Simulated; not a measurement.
# BiBa2Sb2HgSnCu2S4, PBE: a self-consistent calculation at fixed positions

Program: an electronic-structure code (development build), plane waves with its own PAW datasets. The cell is a stack of two films. It was generated, and needn't be a real material.

## Input

Lengths are in Å, energies in eV and positions fractional. Keys for the starting density, mixing and convergence are left out.

```yaml
crystal:
  lattice:
    - [6.81607, -0.019424, 0.039084]
    - [2.063988, -4.836666, 0.035065]
    - [0.065776, -0.055084, 11.442652]
  atoms:
    - { symbol: Bi, position: [0.995414, 0.890277, 0.438601] }
    - { symbol: Ba, position: [0.332318, 0.191575, 0.292912] }
    - { symbol: Ba, position: [0.883789, 0.921914, 0.073279] }
    - { symbol: Sb, position: [0.787001, 0.465252, 0.271925] }
    - { symbol: Sb, position: [0.454638, 0.635539, 0.068196] }
    - { symbol: Hg, position: [0.688208, 0.782321, 0.6526] }
    - { symbol: Sn, position: [0.487771, 0.366261, 0.892978] }
    - { symbol: Cu, position: [0.297988, 0.457678, 0.55146] }
    - { symbol: Cu, position: [0.070034, 0.086169, 0.774541] }
    - { symbol: S, position: [0.011622, 0.337339, 0.606675] }
    - { symbol: S, position: [0.381865, 0.670739, 0.71621] }
    - { symbol: S, position: [0.780443, 0.98727, 0.849303] }
    - { symbol: S, position: [0.178017, 0.257713, 0.95438] }
kpoints:
  mp_grid: { grid: [3, 4, 2], shift: [0.5, 0.5, 0.0] }
magnetization:
  spin_polarized: false
scf:
  occupations: { method: fermi_dirac }
  lower_state_search: "off"
hamiltonian:
  pseudopotentials: { kind: paw }
  xc: pbe
basis:
  ecutwfc: 420
```

## Result

- Free energy: -73963.5682 eV per cell, -5689.5052 eV per atom (its zero depends on the PAW datasets)
- Energy extrapolated to zero smearing: -73963.4932 eV per cell
- Valence electrons: 161
- k-points at the start of the run: 12
- Spin: not polarised

Electrons near each atom are the smooth valence density's integral over a sphere (radii in Å: Bi 1.40, Ba 1.40, Sb 1.40, Hg 1.40, Sn 1.40, Cu 1.40, S 1.32). The spheres may overlap, only waves up to 11 Å⁻¹ are summed, and the values aren't ionic charges.

| Atom | Electrons |
|---|---|
| Bi 1 | 12.72 |
| Ba 2 | 7.34 |
| Ba 3 | 7.44 |
| Sb 4 | 13.05 |
| Sb 5 | 13.26 |
| Hg 6 | 18.55 |
| Sn 7 | 12.59 |
| Cu 8 | 18.35 |
| Cu 9 | 18.49 |
| S 10 | 5.28 |
| S 11 | 5.35 |
| S 12 | 5.55 |
| S 13 | 5.25 |

Long-wave Fourier components of the smooth valence density, as its integral over the cell times exp(-iG·r), in electrons:

| h k l | d, Å | Re | Im |
|---|---|---|---|
| 0 0 1 | 11.442 | -8.62 | 25.3 |
| 1 0 0 | 6.261 | 1.67 | -4.35 |
| 0 0 2 | 5.721 | -3.51 | -9.26 |
| 1 0 1 | 5.508 | -7.36 | 5.68 |
| 1 0 -1 | 5.477 | -23.4 | 3.84 |
| 1 1 0 | 4.866 | 13.0 | 2.02 |
| 0 1 0 | 4.831 | -9.15 | 1.55 |
| 1 1 1 | 4.502 | 15.0 | -12.2 |
| 0 1 1 | 4.466 | 6.71 | 5.86 |
| 1 1 -1 | 4.454 | 18.9 | -11.6 |
| 0 1 -1 | 4.435 | 3.98 | -22.6 |
| 1 0 2 | 4.238 | -7.19 | -5.26 |
| 1 0 -2 | 4.209 | -14.3 | -32.3 |
| 0 0 3 | 3.814 | 4.28 | 4.79 |

This state isn't known to be the ground state.
